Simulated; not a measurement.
# PtCdC6N6, PBE: a self-consistent calculation at fixed positions

Program: an electronic-structure code (development build), plane waves with its own PAW datasets. The cell is strained, with displaced atoms. It was generated, and needn't be a real material.

## Input

Lengths are in Å, energies in eV and positions fractional. Keys for the starting density, mixing and convergence are left out.

```yaml
crystal:
  lattice:
    - [0.08999443, 5.59753314, 5.60723476]
    - [5.48972689, 0.07085139, 5.62637779]
    - [5.4639489, 5.5908982, 0.09662937]
  atoms:
    - { symbol: Pt, position: [0.00178784, 0.994436, 0.01481264] }
    - { symbol: Cd, position: [0.49040439, 0.50195112, 0.49840814] }
    - { symbol: C, position: [0.81205632, 0.17256352, 0.82243503] }
    - { symbol: C, position: [0.79631912, 0.2096302, 0.17252656] }
    - { symbol: C, position: [0.18345025, 0.82132411, 0.18076684] }
    - { symbol: C, position: [0.18676686, 0.82766145, 0.81088725] }
    - { symbol: C, position: [0.801831, 0.82775461, 0.1922076] }
    - { symbol: C, position: [0.19534372, 0.17375914, 0.82599418] }
    - { symbol: "N", position: [0.71733287, 0.27108322, 0.73151544] }
    - { symbol: "N", position: [0.723299, 0.27112884, 0.29673046] }
    - { symbol: "N", position: [0.27923687, 0.72393653, 0.28287956] }
    - { symbol: "N", position: [0.28884275, 0.71745023, 0.70516797] }
    - { symbol: "N", position: [0.70268684, 0.72244333, 0.28849888] }
    - { symbol: "N", position: [0.27217912, 0.27860626, 0.72183706] }
kpoints:
  mp_grid: { grid: [3, 3, 3], shift: [0.5, 0.0, 0.0] }
magnetization:
  spin_polarized: false
scf:
  occupations: { method: fermi_dirac }
  lower_state_search: "off"
hamiltonian:
  pseudopotentials: { kind: paw }
  xc: pbe
basis:
  ecutwfc: 420
```

## Result

- Free energy: -24577.8920 eV per cell, -1755.5637 eV per atom (its zero depends on the PAW datasets)
- Energy extrapolated to zero smearing: -24577.8920 eV per cell
- Valence electrons: 92
- k-points at the start of the run: 14
- Spin: not polarised

Electrons near each atom are the smooth valence density's integral over a sphere (radii in Å: Pt 1.40, Cd 1.40, C 1.06, N 1.02). The spheres may overlap, only waves up to 11 Å⁻¹ are summed, and the values aren't ionic charges.

| Atom | Electrons |
|---|---|
| Pt 1 | 17.68 |
| Cd 2 | 18.51 |
| C 3 | 5.15 |
| C 4 | 5.12 |
| C 5 | 5.00 |
| C 6 | 4.60 |
| C 7 | 4.72 |
| C 8 | 5.23 |
| N 9 | 5.63 |
| N 10 | 5.59 |
| N 11 | 5.46 |
| N 12 | 5.27 |
| N 13 | 5.34 |
| N 14 | 5.68 |

Long-wave Fourier components of the smooth valence density, as its integral over the cell times exp(-iG·r), in electrons:

| h k l | d, Å | Re | Im |
|---|---|---|---|
| 1 1 1 | 6.471 | 0.29 | -2.26 |
| 0 1 0 | 6.363 | 2.13 | 0.42 |
| 1 0 0 | 6.331 | -0.46 | -1.15 |
| 0 0 1 | 6.323 | 0.43 | -1.52 |
| 1 1 0 | 5.567 | 50.9 | 0.56 |
| 1 0 1 | 5.558 | 50.7 | 0.29 |
| 0 1 1 | 5.431 | 50.8 | -1.81 |
| 2 1 1 | 3.961 | 19.1 | -0.19 |
| 1 2 1 | 3.929 | 20.0 | 0.64 |
| 1 1 2 | 3.907 | 20.2 | -1.19 |
| 0 1 -1 | 3.907 | 19.8 | -0.23 |
| 1 -1 0 | 3.862 | 19.1 | 1.16 |
| 1 0 -1 | 3.847 | 19.6 | 1.56 |
| 2 2 1 | 3.385 | -2.67 | -1.45 |

This state isn't known to be the ground state.
